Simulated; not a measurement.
# Ba3In2O6, a composed functional: a self-consistent calculation at fixed positions

Program: an electronic-structure code (development build), plane waves with its own PAW datasets. The cell matches entry 2002418 of the Crystallography Open Database, at 1.029 times its volume per atom.

## Input

Lengths are in Å, energies in eV and positions fractional. Keys for the starting density, mixing and convergence are left out.

```yaml
crystal:
  lattice:
    - [-2.11316941, 2.11316941, 10.95452326]
    - [2.11316941, -2.11316941, 10.95452326]
    - [2.11316941, 2.11316941, -10.95452326]
  atoms:
    - { symbol: Ba, position: [0.5, 0.5, 0.0] }
    - { symbol: Ba, position: [0.3167, 0.3167, 0.0] }
    - { symbol: Ba, position: [0.6833, 0.6833, 0.0] }
    - { symbol: In, position: [0.1019, 0.1019, 0.0] }
    - { symbol: In, position: [0.8981, 0.8981, 0.0] }
    - { symbol: O, position: [0.584, 0.084, 0.5] }
    - { symbol: O, position: [0.084, 0.584, 0.5] }
    - { symbol: O, position: [0.416, 0.916, 0.5] }
    - { symbol: O, position: [0.916, 0.416, 0.5] }
    - { symbol: O, position: [0.2, 0.2, 0.0] }
    - { symbol: O, position: [0.8, 0.8, 0.0] }
kpoints:
  mp_grid: { grid: [4, 4, 6], shift: [0.5, 0.5, 0.5] }
magnetization:
  spin_polarized: false
scf:
  occupations: { method: fermi_dirac }
  lower_state_search: "off"
hamiltonian:
  pseudopotentials: { kind: paw }
  xc:
    exchange: { pbe: { weight: 1.0, kappa: 0.682, mu: 0.2524 } }
    correlation: lda
basis:
  ecutwfc: 420
```

## Result

- Free energy: -32948.8656 eV per cell, -2995.3514 eV per atom (its zero depends on the PAW datasets)
- Energy extrapolated to zero smearing: -32948.8653 eV per cell
- Valence electrons: 92
- k-points at the start of the run: 30
- Spin: not polarised

Electrons near each atom are the smooth valence density's integral over a sphere (radii in Å: Ba 1.40, In 1.40, O 0.95). The spheres may overlap, only waves up to 11 Å⁻¹ are summed, and the values aren't ionic charges.

| Atom | Electrons |
|---|---|
| Ba 1 | 7.43 |
| Ba 2 | 7.39 |
| Ba 3 | 7.39 |
| In 4 | 11.66 |
| In 5 | 11.66 |
| O 6 | 5.69 |
| O 7 | 5.69 |
| O 8 | 5.69 |
| O 9 | 5.69 |
| O 10 | 5.63 |
| O 11 | 5.63 |

Long-wave Fourier components of the smooth valence density, as its integral over the cell times exp(-iG·r), in electrons:

| h k l | d, Å | Re | Im |
|---|---|---|---|
| 1 1 -1 | 10.954 | 6.05 | 0.00 |
| 2 2 -2 | 5.477 | -20.5 | 0.00 |
| 0 1 0 | 4.150 | 8.25 | 0.00 |
| 0 1 -1 | 4.150 | 8.25 | 0.00 |
| 1 0 0 | 4.150 | 8.25 | 0.00 |
| 1 0 -1 | 4.150 | 8.25 | 0.00 |
| 2 1 -2 | 3.658 | -10.2 | 0.00 |
| 1 2 -2 | 3.658 | -10.2 | 0.00 |
| 1 2 -1 | 3.658 | -10.2 | 0.00 |
| 2 1 -1 | 3.658 | -10.2 | 0.00 |
| 3 3 -3 | 3.651 | -18.3 | 0.00 |
| 2 3 -3 | 3.042 | -15.6 | 0.00 |
| 2 3 -2 | 3.042 | -15.6 | 0.00 |
| 3 2 -3 | 3.042 | -15.6 | 0.00 |

This state isn't known to be the ground state.
